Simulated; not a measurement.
# Zn2Zr2Te2, PBE: a self-consistent calculation at fixed positions

Program: an electronic-structure code (development build), plane waves with its own PAW datasets. The cell is a known structure type with other elements put in, at an estimated volume. It was generated, and needn't be a real material.

## Input

Lengths are in Å, energies in eV and positions fractional. Keys for the starting density, mixing and convergence are left out.

```yaml
crystal:
  lattice:
    - [3.664305, 0.0, 0.0]
    - [0.0, 3.664305, 0.0]
    - [0.0, 0.0, 9.49343]
  atoms:
    - { symbol: Zn, position: [0.0, 0.0, 0.0] }
    - { symbol: Zn, position: [0.5, 0.5, 0.0] }
    - { symbol: Zr, position: [0.0, 0.5, 0.23] }
    - { symbol: Zr, position: [0.5, 0.0, 0.77] }
    - { symbol: Te, position: [0.0, 0.5, 0.64] }
    - { symbol: Te, position: [0.5, 0.0, 0.36] }
kpoints:
  mp_grid: { grid: [5, 5, 2], shift: [0.0, 0.0, 0.5] }
magnetization:
  spin_polarized: false
scf:
  occupations: { method: fermi_dirac }
  lower_state_search: "off"
hamiltonian:
  pseudopotentials: { kind: paw }
  xc: pbe
basis:
  ecutwfc: 420
```

## Result

- Free energy: -28967.9124 eV per cell, -4827.9854 eV per atom (its zero depends on the PAW datasets)
- Energy extrapolated to zero smearing: -28967.8143 eV per cell
- Valence electrons: 80
- k-points at the start of the run: 6
- Spin: not polarised

Electrons near each atom are the smooth valence density's integral over a sphere (radii in Å: Zn 1.40, Zr 1.40, Te 1.40). The spheres may overlap, only waves up to 11 Å⁻¹ are summed, and the values aren't ionic charges.

| Atom | Electrons |
|---|---|
| Zn 1 | 11.47 |
| Zn 2 | 11.47 |
| Zr 3 | 10.07 |
| Zr 4 | 10.07 |
| Te 5 | 14.27 |
| Te 6 | 14.27 |

Long-wave Fourier components of the smooth valence density, as its integral over the cell times exp(-iG·r), in electrons:

| h k l | d, Å | Re | Im |
|---|---|---|---|
| 0 0 1 | 9.493 | 6.63 | 0.00 |
| 0 0 2 | 4.747 | -1.27 | 0.00 |
| 0 1 1 | 3.418 | 0.00 | -2.71 |
| 0 1 -1 | 3.418 | 0.00 | 2.71 |
| 1 0 1 | 3.418 | 0.00 | 2.71 |
| 1 0 -1 | 3.418 | 0.00 | -2.71 |
| 0 0 3 | 3.164 | 29.9 | 0.00 |
| 0 1 2 | 2.901 | 0.00 | 20.7 |
| 0 1 -2 | 2.901 | 0.00 | -20.7 |
| 1 0 2 | 2.901 | 0.00 | -20.7 |
| 1 0 -2 | 2.901 | 0.00 | 20.7 |
| 1 1 0 | 2.591 | -10.5 | 0.00 |
| 1 -1 0 | 2.591 | -10.5 | 0.00 |
| 1 1 1 | 2.500 | 23.8 | 0.00 |

This state isn't known to be the ground state.
